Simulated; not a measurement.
# PtTe6Ca, a composed functional: a self-consistent calculation at fixed positions

Program: an electronic-structure code (development build), plane waves with its own PAW datasets. The cell is a known structure type with other elements put in, at an estimated volume. It was generated, and needn't be a real material.

## Input

Lengths are in Å, energies in eV and positions fractional. Keys for the starting density, mixing and convergence are left out.

```yaml
crystal:
  lattice:
    - [6.932915, 0.0, 0.0]
    - [-3.466457, 6.004089, 0.0]
    - [-3.466457, 2.001363, 6.518355]
  atoms:
    - { symbol: Pt, position: [0.0, 0.0, 0.0] }
    - { symbol: Te, position: [0.245, 0.095, 0.79] }
    - { symbol: Te, position: [0.905, 0.36, 0.79] }
    - { symbol: Te, position: [0.64, 0.755, 0.79] }
    - { symbol: Te, position: [0.755, 0.905, 0.21] }
    - { symbol: Te, position: [0.095, 0.64, 0.21] }
    - { symbol: Te, position: [0.36, 0.245, 0.21] }
    - { symbol: Ca, position: [0.5, 0.5, 0.5] }
kpoints:
  mp_grid: { grid: [2, 2, 2], shift: [0, 0, 0] }
magnetization:
  spin_polarized: false
scf:
  occupations: { method: cold, width: 0.1546 }
hamiltonian:
  pseudopotentials: { kind: paw }
  xc: { preset: r2scan0, exx: 0.306 }
basis:
  ecutwfc: 500
```

## Result

The hybrid ran on the mesh above. Its free energy and density were then corrected to a 3×3×3 mesh, by adding the change that an r2SCAN run showed between the two meshes.

- Free energy: -56320.9929 eV per cell, -7040.1241 eV per atom (its zero depends on the PAW datasets)
- Valence electrons: 124
- k-points at the start of the run: 4
- Spin: not polarised

Electrons near each atom are the smooth valence density's integral over a sphere (radii in Å: Pt 1.40, Te 1.40, Ca 1.40). The spheres may overlap, only waves up to 11 Å⁻¹ are summed, and the values aren't ionic charges.

| Atom | Electrons |
|---|---|
| Pt 1 | 17.63 |
| Te 2 | 14.06 |
| Te 3 | 14.06 |
| Te 4 | 14.06 |
| Te 5 | 14.06 |
| Te 6 | 14.06 |
| Te 7 | 14.06 |
| Ca 8 | 8.51 |

Long-wave Fourier components of the smooth valence density, as its integral over the cell times exp(-iG·r), in electrons:

| h k l | d, Å | Re | Im |
|---|---|---|---|
| 0 0 1 | 6.518 | 28.4 | 0.00 |
| 1 0 0 | 5.740 | 13.3 | 0.00 |
| 1 -1 -1 | 5.740 | 13.3 | 0.00 |
| 0 1 0 | 5.740 | 13.3 | 0.00 |
| 0 1 1 | 5.116 | 32.2 | 0.00 |
| 1 0 -1 | 5.116 | 32.2 | 0.00 |
| 1 -1 0 | 5.116 | 32.2 | 0.00 |
| 0 1 -1 | 3.791 | 13.6 | 0.00 |
| 1 0 1 | 3.791 | 13.6 | 0.00 |
| 1 -1 -2 | 3.791 | 13.6 | 0.00 |
| 1 1 0 | 3.466 | -11.3 | 0.00 |
| 2 -1 -1 | 3.466 | -11.3 | 0.00 |
| 1 -2 -1 | 3.466 | -11.3 | 0.00 |
| 0 1 2 | 3.277 | 5.11 | 0.00 |

This state isn't known to be the ground state.
